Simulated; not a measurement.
# CaS2H2, PBE: a self-consistent calculation at fixed positions

Program: an electronic-structure code (development build), plane waves with its own PAW datasets. The cell is a known structure type with other elements put in, then strained and with its atoms displaced. It was generated, and needn't be a real material.

## Input

Lengths are in Å, energies in eV and positions fractional. Keys for the starting density, mixing and convergence are left out.

```yaml
crystal:
  lattice:
    - [2.049067, 3.642559, 0.003975]
    - [-1.985808, 3.606036, 0.015222]
    - [-0.015306, 0.015083, 5.647928]
  atoms:
    - { symbol: Ca, position: [0.995842, 0.99594, 0.000588] }
    - { symbol: S, position: [0.339918, 0.32866, 0.238433] }
    - { symbol: S, position: [0.67463, 0.663076, 0.772106] }
    - { symbol: H, position: [0.33493, 0.33327, 0.432923] }
    - { symbol: H, position: [0.665162, 0.665278, 0.57349] }
kpoints:
  mp_grid: { grid: [5, 5, 3], shift: [0.5, 0.0, 0.0] }
magnetization:
  spin_polarized: false
scf:
  occupations: { method: fermi_dirac }
  lower_state_search: "off"
hamiltonian:
  pseudopotentials: { kind: paw }
  xc: pbe
basis:
  ecutwfc: 420
```

## Result

- Free energy: -3654.7250 eV per cell, -730.9450 eV per atom (its zero depends on the PAW datasets)
- Energy extrapolated to zero smearing: -3654.7250 eV per cell
- Valence electrons: 24
- k-points at the start of the run: 38
- Spin: not polarised

Electrons near each atom are the smooth valence density's integral over a sphere (radii in Å: Ca 1.40, S 1.32, H 0.66). The spheres may overlap, only waves up to 11 Å⁻¹ are summed, and the values aren't ionic charges.

| Atom | Electrons |
|---|---|
| Ca 1 | 8.59 |
| S 2 | 5.85 |
| S 3 | 5.84 |
| H 4 | 1.05 |
| H 5 | 1.02 |

Long-wave Fourier components of the smooth valence density, as its integral over the cell times exp(-iG·r), in electrons:

| h k l | d, Å | Re | Im |
|---|---|---|---|
| 0 0 1 | 5.648 | 7.61 | -0.04 |
| 1 1 0 | 3.624 | 2.24 | 0.41 |
| 1 0 0 | 3.552 | 2.30 | 0.32 |
| 0 1 0 | 3.499 | 2.29 | 0.07 |
| 1 1 1 | 3.058 | 11.3 | 0.01 |
| 1 1 -1 | 3.042 | 0.74 | 0.25 |
| 1 0 -1 | 3.010 | 11.1 | 0.13 |
| 1 0 1 | 3.004 | 0.82 | 0.52 |
| 0 1 1 | 2.984 | 0.84 | 0.16 |
| 0 1 -1 | 2.964 | 10.9 | 0.45 |
| 0 0 2 | 2.824 | 1.14 | 0.27 |
| 1 1 2 | 2.233 | 5.09 | 0.06 |
| 1 1 -2 | 2.222 | 5.41 | 0.30 |
| 1 0 -2 | 2.213 | 4.96 | 0.13 |

This state isn't known to be the ground state.
